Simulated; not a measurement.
# Sb6Zn8La2, LDA: a self-consistent calculation at fixed positions

Program: an electronic-structure code (development build), plane waves with its own PAW datasets. The cell is a known structure type with other elements put in, at an estimated volume, with no exact symmetry. It was generated, and needn't be a real material.

## Input

Lengths are in Å, energies in eV and positions fractional. Keys for the starting density, mixing and convergence are left out.

```yaml
crystal:
  lattice:
    - [4.52499412, 0.10107045, -0.02047842]
    - [2.35002117, 3.9481601, -0.00771295]
    - [-0.10810039, 0.01540068, 24.09838571]
  atoms:
    - { symbol: Sb, position: [0.666777, 0.695156, 0.748023] }
    - { symbol: Sb, position: [0.340638, 0.366012, 0.25843] }
    - { symbol: Sb, position: [0.676277, 0.638797, 0.087199] }
    - { symbol: Sb, position: [0.367571, 0.312384, 0.588555] }
    - { symbol: Sb, position: [0.667024, 0.681587, 0.415585] }
    - { symbol: Sb, position: [0.328059, 0.324941, 0.914115] }
    - { symbol: Zn, position: [0.673885, 0.684561, 0.612072] }
    - { symbol: Zn, position: [0.342671, 0.3385, 0.10578] }
    - { symbol: Zn, position: [0.665385, 0.690502, 0.883072] }
    - { symbol: Zn, position: [0.345598, 0.363289, 0.391378] }
    - { symbol: Zn, position: [0.687009, 0.672802, 0.199675] }
    - { symbol: Zn, position: [0.303548, 0.332541, 0.687581] }
    - { symbol: Zn, position: [0.665188, 0.652402, 0.303147] }
    - { symbol: Zn, position: [0.376938, 0.341239, 0.802849] }
    - { symbol: La, position: [0.994054, 0.03177, 0.996432] }
    - { symbol: La, position: [0.019663, 0.004273, 0.497185] }
kpoints:
  mp_grid: { grid: [5, 5, 1], shift: [0.5, 0.0, 0.0] }
magnetization:
  spin_polarized: false
scf:
  occupations: { method: fermi_dirac }
  lower_state_search: "off"
hamiltonian:
  pseudopotentials: { kind: paw }
  xc: lda
basis:
  ecutwfc: 420
```

## Result

- Free energy: -76138.3586 eV per cell, -4758.6474 eV per atom (its zero depends on the PAW datasets)
- Energy extrapolated to zero smearing: -76138.2313 eV per cell
- Valence electrons: 208
- k-points at the start of the run: 13
- Spin: not polarised

Electrons near each atom are the smooth valence density's integral over a sphere (radii in Å: Sb 1.40, Zn 1.40, La 1.40). The spheres may overlap, only waves up to 11 Å⁻¹ are summed, and the values aren't ionic charges.

| Atom | Electrons |
|---|---|
| Sb 1 | 13.05 |
| Sb 2 | 13.09 |
| Sb 3 | 13.27 |
| Sb 4 | 13.34 |
| Sb 5 | 13.29 |
| Sb 6 | 13.29 |
| Zn 7 | 11.20 |
| Zn 8 | 11.19 |
| Zn 9 | 11.16 |
| Zn 10 | 11.19 |
| Zn 11 | 11.08 |
| Zn 12 | 11.23 |
| Zn 13 | 11.22 |
| Zn 14 | 11.08 |
| La 15 | 8.22 |
| La 16 | 8.20 |

Long-wave Fourier components of the smooth valence density, as its integral over the cell times exp(-iG·r), in electrons:

| h k l | d, Å | Re | Im |
|---|---|---|---|
| 0 0 1 | 24.098 | -1.95 | 0.83 |
| 0 0 2 | 12.049 | -9.39 | 1.00 |
| 0 0 3 | 8.033 | 3.62 | 0.55 |
| 0 0 4 | 6.024 | -19.2 | -1.60 |
| 0 0 5 | 4.819 | -2.65 | -8.47 |
| 0 0 6 | 4.016 | -54.1 | 6.55 |
| 1 1 0 | 3.989 | -56.5 | 3.72 |
| 1 1 -1 | 3.940 | 11.2 | 4.67 |
| 1 1 1 | 3.931 | -9.73 | -7.65 |
| 0 1 0 | 3.895 | -58.0 | 1.51 |
| 0 1 1 | 3.846 | 10.0 | 4.92 |
| 0 1 -1 | 3.844 | -11.4 | -9.15 |
| 1 0 0 | 3.837 | -60.1 | 3.46 |
| 1 1 -2 | 3.795 | 23.0 | -5.16 |

This state isn't known to be the ground state.
